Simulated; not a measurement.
# B2O2Cl2, PBE: a self-consistent calculation at fixed positions

Program: an electronic-structure code (development build), plane waves with its own PAW datasets. The cell is a known structure type with other elements put in, then strained and with its atoms displaced. It was generated, and needn't be a real material.

## Input

Lengths are in Å, energies in eV and positions fractional. Keys for the starting density, mixing and convergence are left out.

```yaml
crystal:
  lattice:
    - [3.455149, 0.028375, -0.026131]
    - [0.028375, 3.359343, -0.047869]
    - [-0.043929, -0.080472, 5.75512]
  atoms:
    - { symbol: B, position: [0.967104, 0.471206, 0.180018] }
    - { symbol: B, position: [0.479049, 0.026003, 0.844631] }
    - { symbol: O, position: [0.99869, 0.962519, 0.972803] }
    - { symbol: O, position: [0.499774, 0.484069, 0.011279] }
    - { symbol: Cl, position: [0.002361, 0.509841, 0.628023] }
    - { symbol: Cl, position: [0.522219, 0.006307, 0.360506] }
kpoints:
  mp_grid: { grid: [5, 5, 3], shift: [0.0, 0.0, 0.0] }
magnetization:
  spin_polarized: false
scf:
  occupations: { method: fermi_dirac, width: 0.0565 }
  lower_state_search: "off"
hamiltonian:
  pseudopotentials: { kind: paw }
  xc: pbe
basis:
  ecutwfc: 420
```

## Result

- Free energy: -3596.4073 eV per cell, -599.4012 eV per atom (its zero depends on the PAW datasets)
- Energy extrapolated to zero smearing: -3596.4045 eV per cell
- Valence electrons: 32
- k-points at the start of the run: 38
- Spin: not polarised

Electrons near each atom are the smooth valence density's integral over a sphere (radii in Å: B 1.15, O 0.95, Cl 1.28). The spheres may overlap, only waves up to 11 Å⁻¹ are summed, and the values aren't ionic charges.

| Atom | Electrons |
|---|---|
| B 1 | 2.04 |
| B 2 | 2.20 |
| O 3 | 5.52 |
| O 4 | 5.54 |
| Cl 5 | 6.14 |
| Cl 6 | 6.17 |

Long-wave Fourier components of the smooth valence density, as its integral over the cell times exp(-iG·r), in electrons:

| h k l | d, Å | Re | Im |
|---|---|---|---|
| 0 0 1 | 5.753 | 5.39 | 0.09 |
| 1 0 0 | 3.454 | 0.03 | 0.64 |
| 0 1 0 | 3.358 | -0.11 | 0.24 |
| 1 0 -1 | 2.981 | -1.14 | -4.60 |
| 1 0 1 | 2.942 | 0.31 | 4.10 |
| 0 1 -1 | 2.936 | 0.65 | 2.59 |
| 0 0 2 | 2.877 | 6.54 | 0.92 |
| 0 1 1 | 2.865 | -0.32 | -1.89 |
| 1 1 0 | 2.428 | 1.41 | 1.64 |
| 1 -1 0 | 2.388 | 1.48 | -1.27 |
| 1 1 -1 | 2.262 | 9.06 | 0.33 |
| 1 0 -2 | 2.227 | 0.16 | 3.04 |
| 0 1 -2 | 2.216 | -0.29 | -5.72 |
| 1 -1 1 | 2.213 | 9.10 | -0.76 |

This state isn't known to be the ground state.
